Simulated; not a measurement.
# F8P2, PBE: a self-consistent calculation at fixed positions

Program: an electronic-structure code (development build), plane waves with its own PAW datasets. The cell is a known structure type with other elements put in, then strained and with its atoms displaced. It was generated, and needn't be a real material.

## Input

Lengths are in Å, energies in eV and positions fractional. Keys for the starting density, mixing and convergence are left out.

```yaml
crystal:
  lattice:
    - [-0.005845, 4.613616, -0.06956]
    - [4.560946, -2.312514, 0.084924]
    - [-0.008563, 2.424425, -7.634478]
  atoms:
    - { symbol: F, position: [0.25187, 0.811895, 0.605643] }
    - { symbol: F, position: [0.02279, 0.676895, 0.895369] }
    - { symbol: F, position: [0.751813, 0.169899, 0.393078] }
    - { symbol: F, position: [0.953633, 0.303374, 0.113031] }
    - { symbol: P, position: [0.331592, 0.756681, 0.74278] }
    - { symbol: P, position: [0.672197, 0.250476, 0.255702] }
    - { symbol: F, position: [0.4061, 0.514777, 0.709905] }
    - { symbol: F, position: [0.606736, 0.996835, 0.782937] }
    - { symbol: F, position: [0.607417, 0.475191, 0.27633] }
    - { symbol: F, position: [0.395767, 0.990353, 0.212651] }
kpoints:
  mp_grid: { grid: [5, 4, 3], shift: [0.5, 0.0, 0.5] }
magnetization:
  spin_polarized: false
scf:
  occupations: { method: fermi_dirac }
  lower_state_search: "off"
hamiltonian:
  pseudopotentials: { kind: paw }
  xc: pbe
basis:
  ecutwfc: 420
```

## Result

- Free energy: -7967.6967 eV per cell, -796.7697 eV per atom (its zero depends on the PAW datasets)
- Energy extrapolated to zero smearing: -7967.6586 eV per cell
- Valence electrons: 66
- k-points at the start of the run: 31
- Spin: not polarised

Electrons near each atom are the smooth valence density's integral over a sphere (radii in Å: F 0.96, P 1.39). The spheres may overlap, only waves up to 11 Å⁻¹ are summed, and the values aren't ionic charges.

| Atom | Electrons |
|---|---|
| F 1 | 6.99 |
| F 2 | 6.88 |
| F 3 | 6.93 |
| F 4 | 7.00 |
| P 5 | 14.05 |
| P 6 | 14.82 |
| F 7 | 6.96 |
| F 8 | 6.96 |
| F 9 | 7.07 |
| F 10 | 6.91 |

Long-wave Fourier components of the smooth valence density, as its integral over the cell times exp(-iG·r), in electrons:

| h k l | d, Å | Re | Im |
|---|---|---|---|
| 0 0 1 | 7.596 | -0.32 | -0.40 |
| 0 1 0 | 4.558 | 0.81 | 0.08 |
| 1 -1 1 | 4.009 | -8.55 | -0.13 |
| 1 0 1 | 3.991 | 22.0 | 0.38 |
| 1 0 0 | 3.947 | -9.63 | 1.34 |
| 1 -1 0 | 3.943 | -22.7 | 0.38 |
| 0 1 -1 | 3.929 | 17.0 | 0.43 |
| 0 1 1 | 3.888 | -22.0 | -0.70 |
| 0 0 2 | 3.798 | -20.7 | -1.30 |
| 1 -1 2 | 3.248 | 4.91 | 0.02 |
| 1 0 2 | 3.227 | 5.71 | 0.49 |
| 1 0 -1 | 3.158 | -2.72 | 1.10 |
| 1 -1 -1 | 3.146 | 6.07 | -1.75 |
| 0 1 -2 | 2.935 | -0.45 | -0.01 |

This state isn't known to be the ground state.
